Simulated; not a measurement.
# K4Hg2Pt4, PBE: a self-consistent calculation at fixed positions

Program: an electronic-structure code (development build), plane waves with its own PAW datasets. The cell is a known structure type with other elements put in, then strained and with its atoms displaced. It was generated, and needn't be a real material.

## Input

Lengths are in Å, energies in eV and positions fractional. Keys for the starting density, mixing and convergence are left out.

```yaml
crystal:
  lattice:
    - [0.00069, -0.004254, 6.377813]
    - [6.500588, -3.435904, 3.19189]
    - [6.488902, 3.415108, -3.190489]
  atoms:
    - { symbol: K, position: [0.325918, 0.019549, 0.673004] }
    - { symbol: K, position: [0.6736, 0.989879, 0.314825] }
    - { symbol: K, position: [0.122522, 0.704018, 0.003226] }
    - { symbol: K, position: [0.769451, 0.340741, 0.927765] }
    - { symbol: Hg, position: [0.223895, 0.518868, 0.498286] }
    - { symbol: Hg, position: [0.804856, 0.453023, 0.517568] }
    - { symbol: Pt, position: [0.337687, 0.762043, 0.446628] }
    - { symbol: Pt, position: [0.621861, 0.25089, 0.515647] }
    - { symbol: Pt, position: [0.161902, 0.410298, 0.739155] }
    - { symbol: Pt, position: [0.805818, 0.5997, 0.201484] }
kpoints:
  mp_grid: { grid: [4, 3, 3], shift: [0.5, 0.0, 0.0] }
magnetization:
  spin_polarized: false
scf:
  occupations: { method: cold, width: 0.1362 }
  lower_state_search: "off"
hamiltonian:
  pseudopotentials: { kind: paw }
  xc: pbe
basis:
  ecutwfc: 420
```

## Result

- Free energy: -83858.1254 eV per cell, -8385.8125 eV per atom (its zero depends on the PAW datasets)
- Energy extrapolated to zero smearing: -83858.1254 eV per cell
- Valence electrons: 148
- k-points at the start of the run: 18
- Spin: not polarised

Electrons near each atom are the smooth valence density's integral over a sphere (radii in Å: K 1.40, Hg 1.40, Pt 1.40). The spheres may overlap, only waves up to 11 Å⁻¹ are summed, and the values aren't ionic charges.

| Atom | Electrons |
|---|---|
| K 1 | 7.89 |
| K 2 | 7.88 |
| K 3 | 7.85 |
| K 4 | 7.89 |
| Hg 5 | 19.75 |
| Hg 6 | 19.76 |
| Pt 7 | 17.14 |
| Pt 8 | 17.18 |
| Pt 9 | 18.18 |
| Pt 10 | 17.17 |

Long-wave Fourier components of the smooth valence density, as its integral over the cell times exp(-iG·r), in electrons:

| h k l | d, Å | Re | Im |
|---|---|---|---|
| 0 1 1 | 6.495 | 47.6 | 3.88 |
| 0 1 0 | 6.065 | -50.7 | -1.78 |
| 0 0 1 | 6.049 | -54.5 | 1.59 |
| 1 1 0 | 5.725 | -3.94 | 2.15 |
| 1 0 -1 | 5.724 | -7.96 | 4.25 |
| 1 1 -1 | 4.670 | -7.88 | -0.49 |
| 1 0 0 | 4.664 | 2.08 | 0.24 |
| 1 2 0 | 3.796 | 20.2 | 1.19 |
| 1 -1 -1 | 3.792 | 35.2 | -5.00 |
| 1 0 -2 | 3.787 | -14.0 | 5.23 |
| 1 1 1 | 3.785 | -13.9 | -4.81 |
| 0 2 1 | 3.665 | -36.0 | -4.55 |
| 0 1 2 | 3.654 | -23.3 | 6.26 |
| 1 2 1 | 3.583 | -7.23 | -4.75 |

This state isn't known to be the ground state.
